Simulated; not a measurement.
# K2Pb2Si2O8, PBE: a self-consistent calculation at fixed positions

Program: an electronic-structure code (development build), plane waves with its own PAW datasets. The cell is a known structure type with other elements put in, at an estimated volume. It was generated, and needn't be a real material.

## Input

Lengths are in Å, energies in eV and positions fractional. Keys for the starting density, mixing and convergence are left out.

```yaml
crystal:
  lattice:
    - [2.691924, 4.662546, 0.0]
    - [-2.691924, 4.662546, 0.0]
    - [0.0, 0.0, 9.088964]
  atoms:
    - { symbol: K, position: [0.0, 0.0, 0.25] }
    - { symbol: K, position: [0.0, 0.0, 0.75] }
    - { symbol: Pb, position: [0.33333, 0.33334, 0.0594] }
    - { symbol: Pb, position: [0.66667, 0.66666, 0.5594] }
    - { symbol: Si, position: [0.33333, 0.33334, 0.4416] }
    - { symbol: Si, position: [0.66667, 0.66666, 0.9416] }
    - { symbol: O, position: [0.616, 0.395, 0.0] }
    - { symbol: O, position: [0.989, 0.616, 0.0] }
    - { symbol: O, position: [0.395, 0.989, 0.0] }
    - { symbol: O, position: [0.011, 0.605, 0.5] }
    - { symbol: O, position: [0.605, 0.384, 0.5] }
    - { symbol: O, position: [0.384, 0.011, 0.5] }
    - { symbol: O, position: [0.33333, 0.33334, 0.26] }
    - { symbol: O, position: [0.66667, 0.66666, 0.76] }
kpoints:
  mp_grid: { grid: [4, 4, 2], shift: [0.0, 0.0, 0.5] }
magnetization:
  spin_polarized: false
scf:
  occupations: { method: fermi_dirac, width: 0.0114 }
  lower_state_search: "off"
hamiltonian:
  pseudopotentials: { kind: paw }
  xc: pbe
basis:
  ecutwfc: 420
```

## Result

- Free energy: -32691.6987 eV per cell, -2335.1213 eV per atom (its zero depends on the PAW datasets)
- Energy extrapolated to zero smearing: -32691.6947 eV per cell
- Valence electrons: 102
- k-points at the start of the run: 5
- Spin: not polarised

Electrons near each atom are the smooth valence density's integral over a sphere (radii in Å: K 1.40, Pb 1.40, Si 1.40, O 0.95). The spheres may overlap, only waves up to 11 Å⁻¹ are summed, and the values aren't ionic charges.

| Atom | Electrons |
|---|---|
| K 1 | 7.82 |
| K 2 | 7.82 |
| Pb 3 | 13.97 |
| Pb 4 | 13.97 |
| Si 5 | 6.24 |
| Si 6 | 6.24 |
| O 7 | 5.96 |
| O 8 | 5.96 |
| O 9 | 5.96 |
| O 10 | 5.96 |
| O 11 | 5.96 |
| O 12 | 5.96 |
| O 13 | 5.97 |
| O 14 | 5.97 |

Long-wave Fourier components of the smooth valence density, as its integral over the cell times exp(-iG·r), in electrons:

| h k l | d, Å | Re | Im |
|---|---|---|---|
| 1 0 0 | 4.662 | -10.2 | 0.00 |
| 0 1 0 | 4.662 | -10.2 | 0.00 |
| 1 1 0 | 4.662 | -10.2 | 0.00 |
| 0 0 2 | 4.545 | 26.3 | -9.66 |
| 1 0 1 | 4.149 | -16.3 | -10.7 |
| 1 0 -1 | 4.149 | 16.3 | -10.7 |
| 1 1 1 | 4.149 | 16.3 | 10.7 |
| 1 1 -1 | 4.149 | -16.3 | 10.7 |
| 0 1 1 | 4.149 | -16.3 | -10.7 |
| 0 1 -1 | 4.149 | 16.3 | -10.7 |
| 0 1 2 | 3.254 | -17.8 | 4.08 |
| 0 1 -2 | 3.254 | -17.8 | -4.08 |
| 1 0 2 | 3.254 | -17.8 | 4.08 |
| 1 0 -2 | 3.254 | -17.8 | -4.08 |

This state isn't known to be the ground state.
